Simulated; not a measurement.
# Tl8C2, PBEsol: a self-consistent calculation at fixed positions

Program: an electronic-structure code (development build), plane waves with its own PAW datasets. The cell is a known structure type with other elements put in, at an estimated volume. It was generated, and needn't be a real material.

## Input

Lengths are in Å, energies in eV and positions fractional. Keys for the starting density, mixing and convergence are left out.

```yaml
crystal:
  lattice:
    - [0.0, 5.024036, 0.0]
    - [5.824915, -2.512018, 0.0]
    - [-1.551424, 2.512018, -8.761953]
  atoms:
    - { symbol: Tl, position: [0.40451, 0.25814, 0.44912] }
    - { symbol: Tl, position: [0.59549, 0.74186, 0.55088] }
    - { symbol: Tl, position: [0.15147, 0.26137, 0.95843] }
    - { symbol: Tl, position: [0.84853, 0.73863, 0.04157] }
    - { symbol: Tl, position: [0.12513, 0.92911, 0.67885] }
    - { symbol: Tl, position: [0.87487, 0.07089, 0.32115] }
    - { symbol: Tl, position: [0.55169, 0.21847, 0.11509] }
    - { symbol: Tl, position: [0.44831, 0.78153, 0.88491] }
    - { symbol: C, position: [0.18161, 0.65051, 0.28729] }
    - { symbol: C, position: [0.81839, 0.34949, 0.71271] }
kpoints:
  mp_grid: { grid: [4, 3, 2], shift: [0.0, 0.0, 0.5] }
magnetization:
  spin_polarized: false
scf:
  occupations: { method: fermi_dirac }
  lower_state_search: "off"
hamiltonian:
  pseudopotentials: { kind: paw }
  xc: pbesol
basis:
  ecutwfc: 420
```

## Result

- Free energy: -90844.0917 eV per cell, -9084.4092 eV per atom (its zero depends on the PAW datasets)
- Energy extrapolated to zero smearing: -90843.9671 eV per cell
- Valence electrons: 112
- k-points at the start of the run: 12
- Spin: not polarised

Electrons near each atom are the smooth valence density's integral over a sphere (radii in Å: Tl 1.40, C 1.06). The spheres may overlap, only waves up to 11 Å⁻¹ are summed, and the values aren't ionic charges.

| Atom | Electrons |
|---|---|
| Tl 1 | 11.35 |
| Tl 2 | 11.35 |
| Tl 3 | 11.32 |
| Tl 4 | 11.32 |
| Tl 5 | 11.33 |
| Tl 6 | 11.33 |
| Tl 7 | 11.35 |
| Tl 8 | 11.35 |
| C 9 | 2.95 |
| C 10 | 2.95 |

Long-wave Fourier components of the smooth valence density, as its integral over the cell times exp(-iG·r), in electrons:

| h k l | d, Å | Re | Im |
|---|---|---|---|
| 0 0 1 | 8.762 | 6.19 | 0.00 |
| 0 1 0 | 5.736 | 16.7 | 0.00 |
| 0 1 -1 | 5.235 | 12.7 | 0.00 |
| 1 0 0 | 4.530 | -6.65 | 0.00 |
| 1 -1 1 | 4.530 | -6.65 | 0.00 |
| 0 1 1 | 4.456 | -19.9 | 0.00 |
| 0 0 2 | 4.381 | 16.4 | 0.00 |
| 1 0 1 | 4.377 | 16.6 | 0.00 |
| 1 -1 0 | 4.377 | 16.6 | 0.00 |
| 0 1 -2 | 3.817 | -13.9 | 0.00 |
| 1 0 -1 | 3.744 | -4.99 | 0.00 |
| 1 -1 2 | 3.744 | -5.00 | 0.00 |
| 1 0 2 | 3.498 | -3.17 | 0.00 |
| 1 -1 -1 | 3.498 | -3.16 | 0.00 |

This state isn't known to be the ground state.
